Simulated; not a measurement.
# WSr2O6Co, PBE with spin-orbit coupling: a self-consistent calculation at fixed positions

Program: an electronic-structure code (development build), plane waves with its own PAW datasets. The cell is strained, with displaced atoms. It was generated, and needn't be a real material.

## Input

Lengths are in Å, energies in eV and positions fractional. Keys for the starting density, mixing and convergence are left out.

```yaml
crystal:
  lattice:
    - [-0.021911, 4.039829, 3.938068]
    - [3.926045, 0.030642, 3.885515]
    - [3.945523, 4.006754, 0.011164]
  atoms:
    - { symbol: W, position: [0.995901, 0.993701, 0.011252] }
    - { symbol: Sr, position: [0.256759, 0.252772, 0.24313] }
    - { symbol: Sr, position: [0.744674, 0.751582, 0.75483] }
    - { symbol: O, position: [0.751137, 0.236334, 0.262886] }
    - { symbol: O, position: [0.240802, 0.766104, 0.256027] }
    - { symbol: O, position: [0.253181, 0.761568, 0.741471] }
    - { symbol: O, position: [0.759023, 0.249399, 0.752012] }
    - { symbol: O, position: [0.257005, 0.242681, 0.754435] }
    - { symbol: O, position: [0.750987, 0.746889, 0.24112] }
    - { symbol: Co, position: [0.49366, 0.489795, 0.506313] }
kpoints:
  mp_grid: { grid: [4, 4, 4], shift: [0.5, 0.0, 0.0] }
magnetization:
  noncollinear: true
  spin_orbit: true
scf:
  occupations: { method: fermi_dirac }
hamiltonian:
  pseudopotentials: { kind: paw_fr }
  xc: pbe
basis:
  ecutwfc: 420
```

## Result

- Free energy: -26037.6887 eV per cell, -2603.7689 eV per atom (its zero depends on the PAW datasets)
- Energy extrapolated to zero smearing: -26037.6222 eV per cell
- Valence electrons: 87
- k-points at the start of the run: 32
- Spin: spinor wavefunctions, with every site's spin moment under 0.01 μB

Electrons near each atom are the smooth valence density's integral over a sphere (radii in Å: W 1.40, Sr 1.40, O 0.95, Co 1.39). The spheres may overlap, only waves up to 11 Å⁻¹ are summed, and the values aren't ionic charges.

| Atom | Electrons |
|---|---|
| W 1 | 13.17 |
| Sr 2 | 8.02 |
| Sr 3 | 8.02 |
| O 4 | 5.73 |
| O 5 | 5.72 |
| O 6 | 5.71 |
| O 7 | 5.70 |
| O 8 | 5.73 |
| O 9 | 5.73 |
| Co 10 | 17.24 |

Long-wave Fourier components of the smooth valence density, as its integral over the cell times exp(-iG·r), in electrons:

| h k l | d, Å | Re | Im |
|---|---|---|---|
| 1 0 0 | 4.606 | -4.69 | -0.33 |
| 1 1 1 | 4.572 | -4.84 | -1.00 |
| 0 0 1 | 4.555 | -4.48 | -0.06 |
| 0 1 0 | 4.525 | -3.03 | -0.57 |
| 1 0 1 | 4.008 | 21.2 | -0.58 |
| 0 1 1 | 3.947 | 21.2 | -0.06 |
| 1 1 0 | 3.906 | 21.0 | 1.62 |
| 2 1 1 | 2.820 | 18.6 | 1.64 |
| 1 -1 0 | 2.813 | 18.7 | -1.06 |
| 1 1 2 | 2.811 | 18.6 | 1.21 |
| 1 0 -1 | 2.791 | 18.4 | 2.07 |
| 0 1 -1 | 2.775 | 18.2 | 2.02 |
| 1 2 1 | 2.762 | 18.1 | 0.17 |
| 2 0 1 | 2.421 | -6.35 | -0.53 |

A later search on this cell and these settings reached a state 33 meV per atom lower, so the state above isn't the ground state.
